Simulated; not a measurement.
# Au2La3N6, r2SCAN: a self-consistent calculation at fixed positions

Program: an electronic-structure code (development build), plane waves with its own PAW datasets. The cell is a known structure type with other elements put in, then strained and with its atoms displaced. It was generated, and needn't be a real material.

## Input

Lengths are in Å, energies in eV and positions fractional. Keys for the starting density, mixing and convergence are left out.

```yaml
crystal:
  lattice:
    - [0.044154, 4.008522, 0.009932]
    - [4.047294, 0.044154, 0.058633]
    - [1.898323, 2.001369, -10.106453]
  atoms:
    - { symbol: Au, position: [0.403653, 0.368925, 0.208974] }
    - { symbol: Au, position: [0.576345, 0.601143, 0.804291] }
    - { symbol: La, position: [0.971384, 0.021566, 0.009567] }
    - { symbol: La, position: [0.834924, 0.814571, 0.361358] }
    - { symbol: La, position: [0.176851, 0.139473, 0.646016] }
    - { symbol: "N", position: [0.35029, 0.291345, 0.388756] }
    - { symbol: "N", position: [0.695696, 0.668732, 0.613335] }
    - { symbol: "N", position: [0.927273, 0.420733, 0.168771] }
    - { symbol: "N", position: [0.400753, 0.886628, 0.173937] }
    - { symbol: "N", position: [0.090466, 0.590786, 0.82499] }
    - { symbol: "N", position: [0.558165, 0.084096, 0.827982] }
kpoints:
  mp_grid: { grid: [5, 5, 2], shift: [0.0, 0.5, 0.0] }
magnetization:
  spin_polarized: false
scf:
  occupations: { method: fermi_dirac, width: 0.0491 }
  lower_state_search: "off"
hamiltonian:
  pseudopotentials: { kind: paw }
  xc: r2scan
basis:
  ecutwfc: 500
```

## Result

- Free energy: -47429.8922 eV per cell, -4311.8084 eV per atom (its zero depends on the PAW datasets)
- Energy extrapolated to zero smearing: -47429.8769 eV per cell
- Valence electrons: 101
- k-points at the start of the run: 26
- Spin: not polarised

Electrons near each atom are the smooth valence density's integral over a sphere (radii in Å: Au 1.40, La 1.40, N 1.02). The spheres may overlap, only waves up to 11 Å⁻¹ are summed, and the values aren't ionic charges.

| Atom | Electrons |
|---|---|
| Au 1 | 18.69 |
| Au 2 | 18.62 |
| La 3 | 8.24 |
| La 4 | 8.18 |
| La 5 | 8.18 |
| N 6 | 4.94 |
| N 7 | 4.80 |
| N 8 | 4.91 |
| N 9 | 4.90 |
| N 10 | 4.95 |
| N 11 | 4.90 |

Long-wave Fourier components of the smooth valence density, as its integral over the cell times exp(-iG·r), in electrons:

| h k l | d, Å | Re | Im |
|---|---|---|---|
| 0 0 1 | 10.137 | 9.85 | -0.61 |
| 0 0 2 | 5.069 | -30.2 | 1.25 |
| 0 1 0 | 3.989 | -12.2 | -1.39 |
| 0 1 1 | 3.945 | -16.4 | -1.47 |
| 1 0 0 | 3.935 | -16.2 | -1.43 |
| 1 0 1 | 3.928 | -11.9 | -0.80 |
| 0 1 -1 | 3.516 | 12.1 | 0.19 |
| 1 0 -1 | 3.454 | 8.27 | 1.01 |
| 1 0 2 | 3.441 | 12.4 | 0.01 |
| 0 1 2 | 3.428 | 8.76 | -1.37 |
| 0 0 3 | 3.379 | -17.5 | 0.66 |
| 0 1 -2 | 2.906 | 24.1 | 2.87 |
| 1 1 1 | 2.879 | 26.5 | 1.98 |
| 1 0 -2 | 2.857 | 24.4 | 6.63 |

This state isn't known to be the ground state.
